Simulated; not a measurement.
# O6Ti2Si2, a composed functional: a self-consistent calculation at fixed positions

Program: an electronic-structure code (development build), plane waves with its own PAW datasets. The cell is a known structure type with other elements put in, then strained and with its atoms displaced. It was generated, and needn't be a real material.

## Input

Lengths are in Å, energies in eV and positions fractional. Keys for the starting density, mixing and convergence are left out.

```yaml
crystal:
  lattice:
    - [2.505279, 4.339466, -0.005181]
    - [-2.495489, 4.333814, 0.009163]
    - [-0.018562, -2.888637, 5.378356]
  atoms:
    - { symbol: O, position: [0.955802, 0.247035, 0.746985] }
    - { symbol: O, position: [0.546887, 0.951391, 0.749664] }
    - { symbol: O, position: [0.246981, 0.552852, 0.75216] }
    - { symbol: O, position: [0.053371, 0.742248, 0.253653] }
    - { symbol: O, position: [0.443927, 0.053806, 0.24658] }
    - { symbol: O, position: [0.749421, 0.45546, 0.256564] }
    - { symbol: Ti, position: [0.002524, 0.991351, 0.996729] }
    - { symbol: Ti, position: [0.497066, 0.503769, 0.506596] }
    - { symbol: Si, position: [0.247591, 0.26296, 0.756041] }
    - { symbol: Si, position: [0.758839, 0.741224, 0.256087] }
kpoints:
  mp_grid: { grid: [4, 4, 4], shift: [0.5, 0.5, 0.0] }
magnetization:
  spin_polarized: false
scf:
  occupations: { method: fermi_dirac }
  lower_state_search: "off"
hamiltonian:
  pseudopotentials: { kind: paw }
  xc: { exchange: { pbe: 0.89, b88: 0.11 }, correlation: lyp }
basis:
  ecutwfc: 420
```

## Result

- Free energy: -9690.6678 eV per cell, -969.0668 eV per atom (its zero depends on the PAW datasets)
- Energy extrapolated to zero smearing: -9690.3975 eV per cell
- Valence electrons: 68
- k-points at the start of the run: 32
- Spin: not polarised

Electrons near each atom are the smooth valence density's integral over a sphere (radii in Å: O 0.95, Ti 1.40, Si 1.40). The spheres may overlap, only waves up to 11 Å⁻¹ are summed, and the values aren't ionic charges.

| Atom | Electrons |
|---|---|
| O 1 | 5.94 |
| O 2 | 5.90 |
| O 3 | 5.97 |
| O 4 | 5.94 |
| O 5 | 5.86 |
| O 6 | 5.96 |
| Ti 7 | 10.87 |
| Ti 8 | 10.90 |
| Si 9 | 8.23 |
| Si 10 | 8.01 |

Long-wave Fourier components of the smooth valence density, as its integral over the cell times exp(-iG·r), in electrons:

| h k l | d, Å | Re | Im |
|---|---|---|---|
| 0 0 1 | 5.380 | -0.27 | 0.61 |
| 1 1 -1 | 4.187 | -0.08 | -0.10 |
| 0 1 0 | 4.186 | -0.47 | 0.79 |
| 1 0 0 | 4.183 | 0.27 | -0.89 |
| 1 0 -1 | 3.827 | 9.73 | -0.29 |
| 1 1 0 | 3.821 | 9.62 | 0.23 |
| 0 1 -1 | 3.805 | 10.2 | -0.11 |
| 0 1 1 | 2.959 | 20.1 | 0.42 |
| 1 1 -2 | 2.953 | 20.3 | 0.41 |
| 1 0 1 | 2.947 | 19.5 | -0.42 |
| 0 0 2 | 2.690 | -13.4 | 0.14 |
| 1 0 -2 | 2.595 | 0.03 | -0.81 |
| 1 1 1 | 2.590 | -0.21 | 1.05 |
| 0 1 -2 | 2.581 | 0.63 | 0.26 |

This state isn't known to be the ground state.
